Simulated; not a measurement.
# Ag4S6Ge2F, a composed functional: a self-consistent calculation at fixed positions

Program: an electronic-structure code (development build), plane waves with its own PAW datasets. The cell is a crystal's, with a point defect. It was generated, and needn't be a real material.

## Input

Lengths are in Å, energies in eV and positions fractional. Keys for the starting density, mixing and convergence are left out.

```yaml
crystal:
  lattice:
    - [5.706957, 3.419749, -0.157811]
    - [5.80087, -3.576173, -0.112027]
    - [0.145183, 0.041031, -6.447477]
  atoms:
    - { symbol: Ag, position: [0.995789, 0.307767, 0.028549] }
    - { symbol: Ag, position: [0.000534, 0.694746, 0.53641] }
    - { symbol: Ag, position: [0.702511, 0.001724, 0.01967] }
    - { symbol: Ag, position: [0.30114, 0.006094, 0.529493] }
    - { symbol: S, position: [0.312904, 0.688875, 0.686848] }
    - { symbol: S, position: [0.678141, 0.318313, 0.179091] }
    - { symbol: S, position: [0.944342, 0.336687, 0.595707] }
    - { symbol: S, position: [0.049177, 0.675753, 0.096784] }
    - { symbol: S, position: [0.664881, 0.048332, 0.596599] }
    - { symbol: S, position: [0.338181, 0.952972, 0.10535] }
    - { symbol: Ge, position: [0.406674, 0.594343, 0.048027] }
    - { symbol: Ge, position: [0.590801, 0.409103, 0.539628] }
    - { symbol: F, position: [0.745348, 0.674462, 0.798101] }
kpoints:
  mp_grid: { grid: [3, 3, 3], shift: [0.5, 0.0, 0.0] }
magnetization:
  spin_polarized: false
scf:
  occupations: { method: fermi_dirac, width: 0.1016 }
  lower_state_search: "off"
hamiltonian:
  pseudopotentials: { kind: paw }
  xc: { exchange: r2scan, correlation: pbesol }
total_charge: -1
basis:
  ecutwfc: 500
```

## Result

- Free energy: -45320.0105 eV per cell, -3486.1547 eV per atom (its zero depends on the PAW datasets)
- Energy extrapolated to zero smearing: -45320.0062 eV per cell
- Valence electrons: 148
- k-points at the start of the run: 14
- Spin: not polarised

Electrons near each atom are the smooth valence density's integral over a sphere (radii in Å: Ag 1.40, S 1.32, Ge 1.40, F 0.96). The spheres may overlap, only waves up to 11 Å⁻¹ are summed, and the values aren't ionic charges.

| Atom | Electrons |
|---|---|
| Ag 1 | 18.12 |
| Ag 2 | 18.15 |
| Ag 3 | 18.12 |
| Ag 4 | 18.15 |
| S 5 | 5.67 |
| S 6 | 5.76 |
| S 7 | 5.49 |
| S 8 | 5.49 |
| S 9 | 5.43 |
| S 10 | 5.42 |
| Ge 11 | 13.33 |
| Ge 12 | 13.28 |
| F 13 | 6.73 |

Long-wave Fourier components of the smooth valence density, as its integral over the cell times exp(-iG·r), in electrons:

| h k l | d, Å | Re | Im |
|---|---|---|---|
| 0 0 1 | 6.442 | 2.16 | 7.55 |
| 0 1 0 | 6.049 | -0.68 | 5.70 |
| 1 0 0 | 5.903 | 2.99 | 7.15 |
| 1 1 0 | 5.748 | 2.17 | -2.88 |
| 0 1 1 | 4.437 | -9.83 | -11.2 |
| 1 0 1 | 4.431 | -3.42 | 15.6 |
| 1 1 1 | 4.391 | 0.97 | -6.84 |
| 0 1 -1 | 4.383 | 8.28 | -7.50 |
| 1 0 -1 | 4.277 | 4.32 | 13.7 |
| 1 1 -1 | 4.194 | -2.08 | 6.14 |
| 1 -1 0 | 3.497 | -19.2 | -3.18 |
| 1 2 0 | 3.400 | -49.1 | -2.17 |
| 2 1 0 | 3.322 | -50.2 | -4.19 |
| 0 0 2 | 3.221 | 61.6 | -41.3 |

This state isn't known to be the ground state.
